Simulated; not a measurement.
# I2C2Br2, r2SCAN: a self-consistent calculation at fixed positions

Program: an electronic-structure code (development build), plane waves with its own PAW datasets. The cell is a known structure type with other elements put in, then strained and with its atoms displaced. It was generated, and needn't be a real material.

## Input

Lengths are in Å, energies in eV and positions fractional. Keys for the starting density, mixing and convergence are left out.

```yaml
crystal:
  lattice:
    - [4.042769, -0.044539, -0.009379]
    - [-0.039721, 3.59983, 0.024535]
    - [-0.020034, 0.058765, 8.778979]
  atoms:
    - { symbol: I, position: [0.975635, 0.455668, 0.123541] }
    - { symbol: I, position: [0.488316, 0.990305, 0.89063] }
    - { symbol: C, position: [0.018514, 0.977581, 0.972586] }
    - { symbol: C, position: [0.508227, 0.461368, 0.007205] }
    - { symbol: Br, position: [0.006784, 0.954146, 0.336032] }
    - { symbol: Br, position: [0.522715, 0.483628, 0.66613] }
kpoints:
  mp_grid: { grid: [5, 5, 2], shift: [0.5, 0.0, 0.5] }
magnetization:
  spin_polarized: false
scf:
  occupations: { method: cold, width: 0.0506 }
  lower_state_search: "off"
hamiltonian:
  pseudopotentials: { kind: paw }
  xc: r2scan
basis:
  ecutwfc: 500
```

## Result

- Free energy: -21132.5139 eV per cell, -3522.0857 eV per atom (its zero depends on the PAW datasets)
- Energy extrapolated to zero smearing: -21132.5138 eV per cell
- Valence electrons: 56
- k-points at the start of the run: 25
- Spin: not polarised

Electrons near each atom are the smooth valence density's integral over a sphere (radii in Å: I 1.40, C 1.06, Br 1.40). The spheres may overlap, only waves up to 11 Å⁻¹ are summed, and the values aren't ionic charges.

| Atom | Electrons |
|---|---|
| I 1 | 15.28 |
| I 2 | 15.57 |
| C 3 | 3.92 |
| C 4 | 4.02 |
| Br 5 | 6.21 |
| Br 6 | 6.18 |

Long-wave Fourier components of the smooth valence density, as its integral over the cell times exp(-iG·r), in electrons:

| h k l | d, Å | Re | Im |
|---|---|---|---|
| 0 0 1 | 8.778 | 24.3 | -0.47 |
| 0 0 2 | 4.389 | 4.41 | 0.53 |
| 1 0 0 | 4.042 | -0.10 | 1.20 |
| 1 0 -1 | 3.678 | -2.02 | 21.6 |
| 1 0 1 | 3.665 | 0.31 | -21.1 |
| 0 1 0 | 3.599 | 0.31 | -2.03 |
| 0 1 1 | 3.346 | -0.50 | 6.71 |
| 0 1 -1 | 3.314 | 2.40 | -11.0 |
| 1 0 -2 | 2.980 | -4.55 | 13.2 |
| 1 0 2 | 2.967 | 0.83 | -14.0 |
| 0 0 3 | 2.926 | -1.43 | 2.21 |
| 0 1 2 | 2.801 | -2.50 | 23.1 |
| 0 1 -2 | 2.765 | 5.75 | -23.5 |
| 1 -1 0 | 2.718 | -9.61 | -1.44 |

This state isn't known to be the ground state.
